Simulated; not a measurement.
# Sr2Au4, r2SCAN: a self-consistent calculation at fixed positions

Program: an electronic-structure code (development build), plane waves with its own PAW datasets. The cell matches entry 1510467 of the Crystallography Open Database, at 1.050 times its volume per atom.

## Input

Lengths are in Å, energies in eV and positions fractional. Keys for the starting density, mixing and convergence are left out.

```yaml
crystal:
  lattice:
    - [-2.38847545, 3.80580695, 4.18440572]
    - [2.38847545, -3.80580695, 4.18440572]
    - [2.38847545, 3.80580695, -4.18440572]
  atoms:
    - { symbol: Sr, position: [0.8, 0.55, 0.25] }
    - { symbol: Sr, position: [0.2, 0.45, 0.75] }
    - { symbol: Au, position: [0.22, 0.16, 0.06] }
    - { symbol: Au, position: [0.6, 0.16, 0.44] }
    - { symbol: Au, position: [0.78, 0.84, 0.94] }
    - { symbol: Au, position: [0.4, 0.84, 0.56] }
kpoints:
  mp_grid: { grid: [3, 4, 5], shift: [0.0, 0.5, 0.5] }
magnetization:
  spin_polarized: false
scf:
  occupations: { method: gaussian, width: 0.0427 }
  lower_state_search: "off"
hamiltonian:
  pseudopotentials: { kind: paw }
  xc: r2scan
basis:
  ecutwfc: 500
```

## Result

- Free energy: -59768.8830 eV per cell, -9961.4805 eV per atom (its zero depends on the PAW datasets)
- Energy extrapolated to zero smearing: -59768.8821 eV per cell
- Valence electrons: 96
- k-points at the start of the run: 30
- Spin: not polarised

Electrons near each atom are the smooth valence density's integral over a sphere (radii in Å: Sr 1.40, Au 1.40). The spheres may overlap, only waves up to 11 Å⁻¹ are summed, and the values aren't ionic charges.

| Atom | Electrons |
|---|---|
| Sr 1 | 7.99 |
| Sr 2 | 7.99 |
| Au 3 | 17.87 |
| Au 4 | 17.87 |
| Au 5 | 17.87 |
| Au 6 | 17.87 |

Long-wave Fourier components of the smooth valence density, as its integral over the cell times exp(-iG·r), in electrons:

| h k l | d, Å | Re | Im |
|---|---|---|---|
| 0 1 -1 | 5.631 | 15.8 | 0.00 |
| 1 0 0 | 5.631 | -15.8 | 0.00 |
| 1 1 -1 | 4.184 | -14.8 | 0.00 |
| 0 1 0 | 4.149 | 19.6 | 0.00 |
| 1 0 -1 | 4.149 | 19.5 | 0.00 |
| 1 -1 1 | 3.806 | 29.2 | 0.00 |
| 0 2 -1 | 2.909 | 20.3 | 0.00 |
| 1 1 0 | 2.909 | -20.3 | 0.00 |
| 1 1 -2 | 2.909 | 20.3 | 0.00 |
| 2 0 -1 | 2.909 | -20.3 | 0.00 |
| 0 2 -2 | 2.816 | -20.7 | 0.00 |
| 2 0 0 | 2.816 | -20.7 | 0.00 |
| 2 -1 0 | 2.804 | 25.3 | 0.00 |
| 0 1 -2 | 2.804 | 25.3 | 0.00 |

This state isn't known to be the ground state.
